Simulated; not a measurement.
# Cr4Te4, PBE: a self-consistent calculation at fixed positions

Program: an electronic-structure code (development build), plane waves with its own PAW datasets. The cell is a known structure type with other elements put in, then strained and with its atoms displaced. It was generated, and needn't be a real material.

## Input

Lengths are in Å, energies in eV and positions fractional. Keys for the starting density, mixing and convergence are left out.

```yaml
crystal:
  lattice:
    - [-0.040858, 3.665568, -0.030339]
    - [6.689729, -1.90793, -0.022223]
    - [-0.225396, 1.904122, -7.967166]
  atoms:
    - { symbol: Cr, position: [0.666082, 0.127635, 0.817396] }
    - { symbol: Cr, position: [0.356803, 0.877828, 0.178736] }
    - { symbol: Te, position: [0.938167, 0.700846, 0.824798] }
    - { symbol: Te, position: [0.063088, 0.312211, 0.166435] }
    - { symbol: Cr, position: [0.12747, 0.784582, 0.552039] }
    - { symbol: Cr, position: [0.9077, 0.234773, 0.441168] }
    - { symbol: Te, position: [0.304821, 0.422206, 0.811973] }
    - { symbol: Te, position: [0.711961, 0.596535, 0.183627] }
kpoints:
  mp_grid: { grid: [5, 3, 3], shift: [0.5, 0.5, 0.5] }
magnetization:
  spin_polarized: false
scf:
  occupations: { method: fermi_dirac }
  lower_state_search: "off"
hamiltonian:
  pseudopotentials: { kind: paw }
  xc: pbe
basis:
  ecutwfc: 420
```

## Result

- Free energy: -41413.2889 eV per cell, -5176.6611 eV per atom (its zero depends on the PAW datasets)
- Energy extrapolated to zero smearing: -41412.9422 eV per cell
- Valence electrons: 120
- k-points at the start of the run: 23
- Spin: not polarised

Electrons near each atom are the smooth valence density's integral over a sphere (radii in Å: Cr 1.40, Te 1.40). The spheres may overlap, only waves up to 11 Å⁻¹ are summed, and the values aren't ionic charges.

| Atom | Electrons |
|---|---|
| Cr 1 | 12.90 |
| Cr 2 | 12.96 |
| Te 3 | 14.46 |
| Te 4 | 14.43 |
| Cr 5 | 13.07 |
| Cr 6 | 13.06 |
| Te 7 | 14.35 |
| Te 8 | 14.35 |

Long-wave Fourier components of the smooth valence density, as its integral over the cell times exp(-iG·r), in electrons:

| h k l | d, Å | Re | Im |
|---|---|---|---|
| 0 0 1 | 7.952 | 11.8 | 0.14 |
| 0 1 0 | 6.667 | -11.6 | 1.26 |
| 0 1 -1 | 5.160 | -7.61 | 0.22 |
| 0 1 1 | 5.060 | -10.9 | 0.53 |
| 0 0 2 | 3.976 | -25.8 | -0.77 |
| 1 -1 1 | 3.484 | 16.0 | 1.16 |
| 1 -1 0 | 3.452 | -13.8 | 1.73 |
| 0 1 -2 | 3.445 | -6.05 | -0.41 |
| 1 0 1 | 3.439 | -12.0 | 1.54 |
| 1 0 0 | 3.423 | 17.4 | -0.67 |
| 0 1 2 | 3.385 | 24.7 | -1.06 |
| 0 2 0 | 3.333 | -25.3 | 2.49 |
| 0 2 -1 | 3.096 | 2.70 | -2.47 |
| 0 2 1 | 3.053 | 23.5 | -0.79 |

This state isn't known to be the ground state.
